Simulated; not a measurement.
# BaNiY2O5, r2SCAN: a self-consistent calculation at fixed positions

Program: an electronic-structure code (development build), plane waves with its own PAW datasets. The cell is a slab in vacuum. It was generated, and needn't be a real material.

## Input

Lengths are in Å, energies in eV and positions fractional. Keys for the starting density, mixing and convergence are left out.

```yaml
crystal:
  lattice:
    - [6.63737, 0.0, 0.0]
    - [-2.997287, -5.886135, 0.0]
    - [0.0, 0.0, 19.56432585]
  atoms:
    - { symbol: Ba, position: [0.034052, 0.030937, 0.44536143] }
    - { symbol: Ni, position: [0.536962, 0.549403, 0.43446424], spin: 2.0 }
    - { symbol: "Y", position: [0.86393, 0.462308, 0.52719994] }
    - { symbol: "Y", position: [0.477758, 0.872915, 0.52274829] }
    - { symbol: O, position: [0.222115, 0.526731, 0.47732172] }
    - { symbol: O, position: [0.847704, 0.142531, 0.56553576] }
    - { symbol: O, position: [0.163883, 0.862668, 0.56162222] }
    - { symbol: O, position: [0.503095, 0.210873, 0.47925656] }
    - { symbol: O, position: [0.687868, 0.683732, 0.52163917] }
kpoints:
  mp_grid: { grid: [3, 3, 1], shift: [0.5, 0.5, 0.0] }
magnetization:
  spin_polarized: true
scf:
  occupations: { method: fermi_dirac }
hamiltonian:
  pseudopotentials: { kind: paw }
  xc: r2scan
efield:
  axis: 3
  dipole_correction: true
  amplitude: 0.062
basis:
  ecutwfc: 500
```

## Result

- Free energy: -22376.0216 eV per cell, -2486.2246 eV per atom (its zero depends on the PAW datasets)
- Energy extrapolated to zero smearing: -22375.9542 eV per cell
- Valence electrons: 80
- k-points at the start of the run: 5
- Spin: collinear
- Total spin moment of the cell: about 2.0 μB

Electrons near each atom are the smooth valence density's integral over a sphere (radii in Å: Ba 1.40, Ni 1.38, Y 1.40, O 0.95). The spheres may overlap, only waves up to 11 Å⁻¹ are summed, and the values aren't ionic charges. The spin moments are the program's own, from other spheres that don't overlap.

| Atom | Electrons | Spin moment, μB |
|---|---|---|
| Ba 1 | 7.31 | -0.01 |
| Ni 2 | 17.22 | 1.23 |
| Y 3 | 8.84 | 0.00 |
| Y 4 | 8.93 | -0.01 |
| O 5 | 5.56 | 0.13 |
| O 6 | 5.55 | 0.17 |
| O 7 | 5.52 | 0.30 |
| O 8 | 5.55 | 0.12 |
| O 9 | 5.66 | 0.12 |

Long-wave Fourier components of the smooth valence density, as its integral over the cell times exp(-iG·r), in electrons:

| h k l | d, Å | Re | Im |
|---|---|---|---|
| 0 0 1 | 19.564 | -75.5 | -3.00 |
| 0 0 2 | 9.782 | 63.1 | 5.08 |
| 0 0 3 | 6.521 | -45.7 | -5.68 |
| 1 0 0 | 5.915 | -12.5 | 6.96 |
| 0 1 0 | 5.886 | -10.1 | 8.19 |
| 1 0 1 | 5.662 | 10.7 | 0.23 |
| 1 0 -1 | 5.662 | 13.4 | -13.3 |
| 1 -1 0 | 5.645 | 8.70 | 1.27 |
| 0 1 1 | 5.637 | 9.64 | -1.03 |
| 0 1 -1 | 5.637 | 9.72 | -14.5 |
| 1 -1 1 | 5.424 | -6.87 | -11.8 |
| 1 -1 -1 | 5.424 | -7.80 | 9.61 |
| 1 0 2 | 5.061 | -7.88 | -6.79 |
| 1 0 -2 | 5.061 | -13.3 | 17.7 |

This state isn't known to be the ground state.
